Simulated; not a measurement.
# Sb2Te3BrNi4, r2SCAN: a self-consistent calculation at fixed positions

Program: an electronic-structure code (development build), plane waves with its own PAW datasets. The cell is a crystal's, with a point defect. It was generated, and needn't be a real material.

## Input

Lengths are in Å, energies in eV and positions fractional. Keys for the starting density, mixing and convergence are left out.

```yaml
crystal:
  lattice:
    - [3.882954, -0.038846, 0.004046]
    - [-1.975119, 3.407267, 0.069864]
    - [0.016209, 0.3325, 15.990509]
  atoms:
    - { symbol: Sb, position: [0.36895, 0.699066, 0.259486] }
    - { symbol: Sb, position: [0.654522, 0.23917, 0.742171] }
    - { symbol: Te, position: [0.28806, 0.674756, 0.575614] }
    - { symbol: Br, position: [0.620918, 0.307348, 0.069203] }
    - { symbol: Te, position: [0.408037, 0.780439, 0.921245] }
    - { symbol: Te, position: [0.639289, 0.311906, 0.399558] }
    - { symbol: Ni, position: [0.098772, 0.018641, 0.166929] }
    - { symbol: Ni, position: [0.092949, 0.979551, 0.666827] }
    - { symbol: Ni, position: [0.045057, 0.065517, 0.331188] }
    - { symbol: Ni, position: [0.961787, 0.897528, 0.842931] }
kpoints:
  mp_grid: { grid: [5, 5, 2], shift: [0.5, 0.0, 0.5] }
magnetization:
  spin_polarized: false
scf:
  occupations: { method: methfessel_paxton, width: 0.0454 }
  lower_state_search: "off"
hamiltonian:
  pseudopotentials: { kind: paw }
  xc: r2scan
basis:
  ecutwfc: 500
```

## Result

- Free energy: -60156.5158 eV per cell, -6015.6516 eV per atom (its zero depends on the PAW datasets)
- Energy extrapolated to zero smearing: -60156.5158 eV per cell
- Valence electrons: 157
- k-points at the start of the run: 25
- Spin: not polarised

Electrons near each atom are the smooth valence density's integral over a sphere (radii in Å: Sb 1.40, Te 1.40, Br 1.40, Ni 1.38). The spheres may overlap, only waves up to 11 Å⁻¹ are summed, and the values aren't ionic charges.

| Atom | Electrons |
|---|---|
| Sb 1 | 13.25 |
| Sb 2 | 13.21 |
| Te 3 | 14.13 |
| Br 4 | 6.11 |
| Te 5 | 14.18 |
| Te 6 | 14.25 |
| Ni 7 | 17.52 |
| Ni 8 | 18.02 |
| Ni 9 | 18.25 |
| Ni 10 | 17.87 |

Long-wave Fourier components of the smooth valence density, as its integral over the cell times exp(-iG·r), in electrons:

| h k l | d, Å | Re | Im |
|---|---|---|---|
| 0 0 1 | 15.980 | -7.09 | 1.82 |
| 0 0 2 | 7.990 | -35.2 | 10.5 |
| 0 0 3 | 5.327 | 9.03 | 12.2 |
| 0 0 4 | 3.995 | -29.8 | 3.58 |
| 1 -1 0 | 3.397 | 16.8 | -14.8 |
| 0 1 0 | 3.385 | 43.0 | 9.09 |
| 0 1 1 | 3.340 | -4.53 | 14.6 |
| 1 0 0 | 3.339 | 19.3 | -21.3 |
| 1 -1 -1 | 3.336 | -3.41 | 12.0 |
| 1 -1 1 | 3.311 | 13.6 | -8.06 |
| 1 0 1 | 3.284 | -9.67 | 3.97 |
| 0 1 -1 | 3.284 | 20.1 | 7.93 |
| 1 0 -1 | 3.254 | 7.95 | 2.65 |
| 0 0 5 | 3.196 | -2.26 | 8.43 |

This state isn't known to be the ground state.
